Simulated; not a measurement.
# Cu2Sc2O4, r2SCAN +U: a self-consistent calculation at fixed positions

Program: an electronic-structure code (development build), plane waves with its own PAW datasets. The cell matches entry 4000165 of the Crystallography Open Database, at 1.000 times its volume per atom.

## Input

Lengths are in Å, energies in eV and positions fractional. Keys for the starting density, mixing and convergence are left out.

```yaml
crystal:
  lattice:
    - [3.23191548, 0.0, 0.0]
    - [-1.61595774, 2.79891981, 0.0]
    - [0.0, 0.0, 11.41946802]
  atoms:
    - { symbol: Cu, position: [0.3333, 0.6667, 0.25] }
    - { symbol: Cu, position: [0.6666, 0.3333, 0.75] }
    - { symbol: Sc, position: [0.0, 0.0, 0.0] }
    - { symbol: Sc, position: [0.0, 0.0, 0.5] }
    - { symbol: O, position: [0.3333, 0.6667, 0.08976] }
    - { symbol: O, position: [0.6666, 0.3333, 0.58976] }
    - { symbol: O, position: [0.3333, 0.6667, 0.41024] }
    - { symbol: O, position: [0.6667, 0.3334, 0.91024] }
kpoints:
  mp_grid: { grid: [6, 6, 2], shift: [0.0, 0.0, 0.5] }
magnetization:
  spin_polarized: false
scf:
  occupations: { method: cold, width: 0.0221 }
hamiltonian:
  pseudopotentials: { kind: paw }
  xc: r2scan
  hubbard:
    projectors: all-electron-ortho-atomic
    sites: [{ species: Cu, l: d, u_eff: 1.33 }]
basis:
  ecutwfc: 500
```

## Result

- Free energy: -19827.9629 eV per cell, -2478.4954 eV per atom (its zero depends on the PAW datasets)
- Energy extrapolated to zero smearing: -19827.9629 eV per cell
- Valence electrons: 84
- k-points at the start of the run: 36
- Spin: not polarised

Electrons near each atom are the smooth valence density's integral over a sphere (radii in Å: Cu 1.40, Sc 1.40, O 0.95). The spheres may overlap, only waves up to 11 Å⁻¹ are summed, and the values aren't ionic charges.

| Atom | Electrons |
|---|---|
| Cu 1 | 19.03 |
| Cu 2 | 19.03 |
| Sc 3 | 9.87 |
| Sc 4 | 9.87 |
| O 5 | 5.80 |
| O 6 | 5.80 |
| O 7 | 5.80 |
| O 8 | 5.80 |

Eigenvalues of the Hubbard occupation matrices (for one spin):

- Cu 1 3d: 0.86 0.99 0.99 1.00 1.00
- Cu 2 3d: 0.86 0.99 0.99 1.00 1.00

Long-wave Fourier components of the smooth valence density, as its integral over the cell times exp(-iG·r), in electrons:

| h k l | d, Å | Re | Im |
|---|---|---|---|
| 0 0 2 | 5.710 | -7.22 | 0.00 |
| 0 0 4 | 2.855 | 29.6 | 0.00 |
| 1 0 0 | 2.799 | -11.0 | -0.01 |
| 1 -1 0 | 2.799 | -11.0 | -0.01 |
| 0 1 0 | 2.799 | -11.0 | 0.00 |
| 1 0 1 | 2.719 | -31.8 | -0.01 |
| 1 0 -1 | 2.719 | 31.8 | 0.01 |
| 1 -1 1 | 2.719 | 31.8 | 0.01 |
| 1 -1 -1 | 2.719 | -31.8 | -0.01 |
| 0 1 1 | 2.719 | 31.8 | 0.00 |
| 0 1 -1 | 2.719 | -31.8 | 0.00 |
| 1 0 2 | 2.513 | 20.6 | 0.01 |
| 1 0 -2 | 2.513 | 20.6 | 0.00 |
| 1 -1 2 | 2.513 | 20.6 | 0.00 |

This state isn't known to be the ground state.
